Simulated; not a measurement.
# Cs2Ag6Se4, r2SCAN: a self-consistent calculation at fixed positions

Program: an electronic-structure code (development build), plane waves with its own PAW datasets. The cell matches entry 1509996 of the Crystallography Open Database, at 0.982 times its volume per atom.

## Input

Lengths are in Å, energies in eV and positions fractional. Keys for the starting density, mixing and convergence are left out.

```yaml
crystal:
  lattice:
    - [0.0, 4.413533, 0.0]
    - [8.319227, -2.206767, 0.0]
    - [3.475769, 0.0, -8.345891]
  atoms:
    - { symbol: Cs, position: [0.1369, 0.2738, 0.9542] }
    - { symbol: Cs, position: [0.8631, 0.7262, 0.0458] }
    - { symbol: Ag, position: [0.5903, 0.1806, 0.3615] }
    - { symbol: Ag, position: [0.4097, 0.8194, 0.6385] }
    - { symbol: Se, position: [0.522, 0.044, 0.7704] }
    - { symbol: Se, position: [0.478, 0.956, 0.2296] }
    - { symbol: Ag, position: [0.0566, 0.1132, 0.6005] }
    - { symbol: Ag, position: [0.9434, 0.8868, 0.3995] }
    - { symbol: Se, position: [0.1945, 0.389, 0.3152] }
    - { symbol: Se, position: [0.8055, 0.611, 0.6848] }
    - { symbol: Ag, position: [0.6891, 0.3782, 0.5585] }
    - { symbol: Ag, position: [0.3109, 0.6218, 0.4415] }
kpoints:
  mp_grid: { grid: [4, 3, 2], shift: [0.0, 0.0, 0.5] }
magnetization:
  spin_polarized: false
scf:
  occupations: { method: fermi_dirac }
  lower_state_search: "off"
hamiltonian:
  pseudopotentials: { kind: paw }
  xc: r2scan
basis:
  ecutwfc: 500
```

## Result

- Free energy: -78914.4024 eV per cell, -6576.2002 eV per atom (its zero depends on the PAW datasets)
- Energy extrapolated to zero smearing: -78914.4012 eV per cell
- Valence electrons: 196
- k-points at the start of the run: 12
- Spin: not polarised

Electrons near each atom are the smooth valence density's integral over a sphere (radii in Å: Cs 1.40, Ag 1.40, Se 1.40). The spheres may overlap, only waves up to 11 Å⁻¹ are summed, and the values aren't ionic charges.

| Atom | Electrons |
|---|---|
| Cs 1 | 6.71 |
| Cs 2 | 6.71 |
| Ag 3 | 18.06 |
| Ag 4 | 18.06 |
| Se 5 | 15.11 |
| Se 6 | 15.11 |
| Ag 7 | 18.09 |
| Ag 8 | 18.09 |
| Se 9 | 15.05 |
| Se 10 | 15.05 |
| Ag 11 | 18.06 |
| Ag 12 | 18.06 |

Long-wave Fourier components of the smooth valence density, as its integral over the cell times exp(-iG·r), in electrons:

| h k l | d, Å | Re | Im |
|---|---|---|---|
| 0 0 1 | 8.346 | -79.1 | 0.00 |
| 0 1 0 | 7.680 | 20.0 | 0.00 |
| 0 1 1 | 7.195 | -4.15 | 0.00 |
| 0 1 -1 | 4.805 | 10.8 | 0.00 |
| 0 1 2 | 4.455 | -9.89 | 0.00 |
| 1 0 0 | 4.242 | -19.0 | 0.00 |
| 1 -1 0 | 4.242 | -19.0 | 0.00 |
| 0 0 2 | 4.173 | -8.22 | 0.00 |
| 0 2 1 | 4.146 | 25.0 | 0.00 |
| 1 0 1 | 3.955 | -11.9 | 0.00 |
| 1 -1 -1 | 3.955 | -11.9 | 0.00 |
| 0 2 0 | 3.840 | 3.99 | 0.00 |
| 1 0 -1 | 3.629 | 17.1 | 0.00 |
| 1 -1 1 | 3.629 | 17.1 | 0.00 |

This state isn't known to be the ground state.
